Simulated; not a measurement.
# Ag4Tl4O8, r2SCAN: a self-consistent calculation at fixed positions

Program: an electronic-structure code (development build), plane waves with its own PAW datasets. The cell is a known structure type with other elements put in, then strained and with its atoms displaced. It was generated, and needn't be a real material.

## Input

Lengths are in Å, energies in eV and positions fractional. Keys for the starting density, mixing and convergence are left out.

```yaml
crystal:
  lattice:
    - [5.988029, 0.045113, 0.047044]
    - [0.057975, 7.613261, 0.025778]
    - [0.046257, 0.019724, 5.777305]
  atoms:
    - { symbol: Ag, position: [0.473406, 0.126702, 0.501559] }
    - { symbol: Ag, position: [0.562615, 0.884578, 0.988328] }
    - { symbol: Ag, position: [0.059949, 0.62154, 0.997892] }
    - { symbol: Ag, position: [0.965952, 0.388425, 0.483954] }
    - { symbol: Tl, position: [0.076052, 0.142263, 0.00048] }
    - { symbol: Tl, position: [0.92777, 0.87916, 0.497558] }
    - { symbol: Tl, position: [0.436498, 0.621861, 0.495713] }
    - { symbol: Tl, position: [0.56121, 0.365846, 0.988397] }
    - { symbol: O, position: [0.377724, 0.170416, 0.930606] }
    - { symbol: O, position: [0.629644, 0.824284, 0.416492] }
    - { symbol: O, position: [0.117854, 0.671444, 0.423364] }
    - { symbol: O, position: [0.882515, 0.346941, 0.919845] }
    - { symbol: O, position: [0.038357, 0.076452, 0.331812] }
    - { symbol: O, position: [0.962594, 0.910111, 0.849538] }
    - { symbol: O, position: [0.448599, 0.588926, 0.841022] }
    - { symbol: O, position: [0.536927, 0.413886, 0.329388] }
kpoints:
  mp_grid: { grid: [3, 3, 3], shift: [0.0, 0.0, 0.5] }
magnetization:
  spin_polarized: false
scf:
  occupations: { method: gaussian, width: 0.0188 }
  lower_state_search: "off"
hamiltonian:
  pseudopotentials: { kind: paw }
  xc: r2scan
basis:
  ecutwfc: 500
```

## Result

- Free energy: -80778.3875 eV per cell, -5048.6492 eV per atom (its zero depends on the PAW datasets)
- Energy extrapolated to zero smearing: -80778.3875 eV per cell
- Valence electrons: 176
- k-points at the start of the run: 14
- Spin: not polarised

Electrons near each atom are the smooth valence density's integral over a sphere (radii in Å: Ag 1.40, Tl 1.40, O 0.95). The spheres may overlap, only waves up to 11 Å⁻¹ are summed, and the values aren't ionic charges.

| Atom | Electrons |
|---|---|
| Ag 1 | 17.80 |
| Ag 2 | 17.81 |
| Ag 3 | 17.84 |
| Ag 4 | 17.80 |
| Tl 5 | 12.04 |
| Tl 6 | 12.11 |
| Tl 7 | 11.97 |
| Tl 8 | 12.06 |
| O 9 | 5.86 |
| O 10 | 5.77 |
| O 11 | 5.74 |
| O 12 | 5.74 |
| O 13 | 5.77 |
| O 14 | 5.64 |
| O 15 | 5.70 |
| O 16 | 5.74 |

Long-wave Fourier components of the smooth valence density, as the integral over the cell of the density times exp(-iG·r), in electrons:

| h k l | d, Å | Re | Im |
|---|---|---|---|
| 0 1 0 | 7.612 | -1.61 | -0.72 |
| 1 0 0 | 5.987 | -0.11 | 0.33 |
| 0 0 1 | 5.777 | 1.09 | -0.67 |
| 1 1 0 | 4.741 | -11.1 | 7.07 |
| 1 -1 0 | 4.672 | -8.95 | 2.68 |
| 0 1 1 | 4.617 | -0.91 | 5.17 |
| 0 1 -1 | 4.587 | 2.49 | 3.30 |
| 1 0 1 | 4.190 | 0.31 | -4.92 |
| 1 0 -1 | 4.125 | -0.07 | 0.52 |
| 0 2 0 | 3.806 | 1.91 | 0.52 |
| 1 1 1 | 3.695 | -2.48 | -2.11 |
| 1 -1 1 | 3.647 | 0.19 | -1.55 |
| 1 1 -1 | 3.635 | 0.57 | -1.22 |
| 1 -1 -1 | 3.618 | 0.71 | 0.06 |

This state isn't known to be the ground state.
